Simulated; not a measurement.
# H9Rb3Mg3, r2SCAN: a self-consistent calculation at fixed positions

Program: an electronic-structure code (development build), plane waves with its own PAW datasets. The cell is a known structure type with other elements put in, at an estimated volume. It was generated, and needn't be a real material.

## Input

Lengths are in Å, energies in eV and positions fractional. Keys for the starting density, mixing and convergence are left out.

```yaml
crystal:
  lattice:
    - [3.082716, 5.339419, 0.0]
    - [-3.082716, 5.339419, 0.0]
    - [-3.082716, 1.779803, 7.354239]
  atoms:
    - { symbol: H, position: [0.6976, 0.0188, 0.6788] }
    - { symbol: H, position: [0.2836, 0.0188, 0.6788] }
    - { symbol: H, position: [0.6976, 0.6048, 0.6788] }
    - { symbol: H, position: [0.7164, 0.9812, 0.3212] }
    - { symbol: H, position: [0.3024, 0.9812, 0.3212] }
    - { symbol: H, position: [0.3024, 0.3952, 0.3212] }
    - { symbol: H, position: [0.5, 0.5, 0.0] }
    - { symbol: H, position: [0.0, 0.5, 0.0] }
    - { symbol: H, position: [0.5, 0.0, 0.0] }
    - { symbol: Rb, position: [0.0, 0.0, 0.0] }
    - { symbol: Rb, position: [0.2111, 0.5778, 0.6333] }
    - { symbol: Rb, position: [0.7889, 0.4222, 0.3667] }
    - { symbol: Mg, position: [0.5, 0.0, 0.5] }
    - { symbol: Mg, position: [0.376, 0.248, 0.128] }
    - { symbol: Mg, position: [0.624, 0.752, 0.872] }
kpoints:
  mp_grid: { grid: [4, 4, 3], shift: [0.0, 0.5, 0.5] }
magnetization:
  spin_polarized: false
scf:
  occupations: { method: fermi_dirac }
  lower_state_search: "off"
hamiltonian:
  pseudopotentials: { kind: paw }
  xc: r2scan
basis:
  ecutwfc: 500
```

## Result

- Free energy: -15761.5600 eV per cell, -1050.7707 eV per atom (its zero depends on the PAW datasets)
- Energy extrapolated to zero smearing: -15761.5600 eV per cell
- Valence electrons: 66
- k-points at the start of the run: 16
- Spin: not polarised

Electrons near each atom are the smooth valence density's integral over a sphere (radii in Å: H 0.66, Rb 1.40, Mg 1.40). The spheres may overlap, only waves up to 11 Å⁻¹ are summed, and the values aren't ionic charges.

| Atom | Electrons |
|---|---|
| H 1 | 0.66 |
| H 2 | 0.66 |
| H 3 | 0.66 |
| H 4 | 0.66 |
| H 5 | 0.66 |
| H 6 | 0.66 |
| H 7 | 0.66 |
| H 8 | 0.66 |
| H 9 | 0.66 |
| Rb 10 | 7.46 |
| Rb 11 | 7.46 |
| Rb 12 | 7.46 |
| Mg 13 | 9.13 |
| Mg 14 | 8.94 |
| Mg 15 | 8.94 |

Long-wave Fourier components of the smooth valence density, as the integral over the cell of the density times exp(-iG·r), in electrons:

| h k l | d, Å | Re | Im |
|---|---|---|---|
| 0 0 1 | 7.354 | 1.29 | 0.00 |
| 1 0 0 | 5.190 | -13.6 | 0.00 |
| 1 1 0 | 5.190 | -13.6 | 0.00 |
| 0 1 1 | 5.190 | -13.6 | 0.00 |
| 0 1 0 | 4.806 | 5.20 | 0.00 |
| 1 0 -1 | 4.806 | 5.20 | 0.00 |
| 1 1 1 | 4.806 | 5.20 | 0.00 |
| 1 0 1 | 3.836 | 1.91 | 0.00 |
| 1 1 -1 | 3.836 | 1.91 | 0.00 |
| 0 1 2 | 3.836 | 1.91 | 0.00 |
| 0 0 2 | 3.677 | 10.3 | 0.00 |
| 0 1 -1 | 3.401 | 16.1 | 0.00 |
| 1 1 2 | 3.401 | 16.1 | 0.00 |
| 1 0 -2 | 3.401 | 16.1 | 0.00 |

This state isn't known to be the ground state.
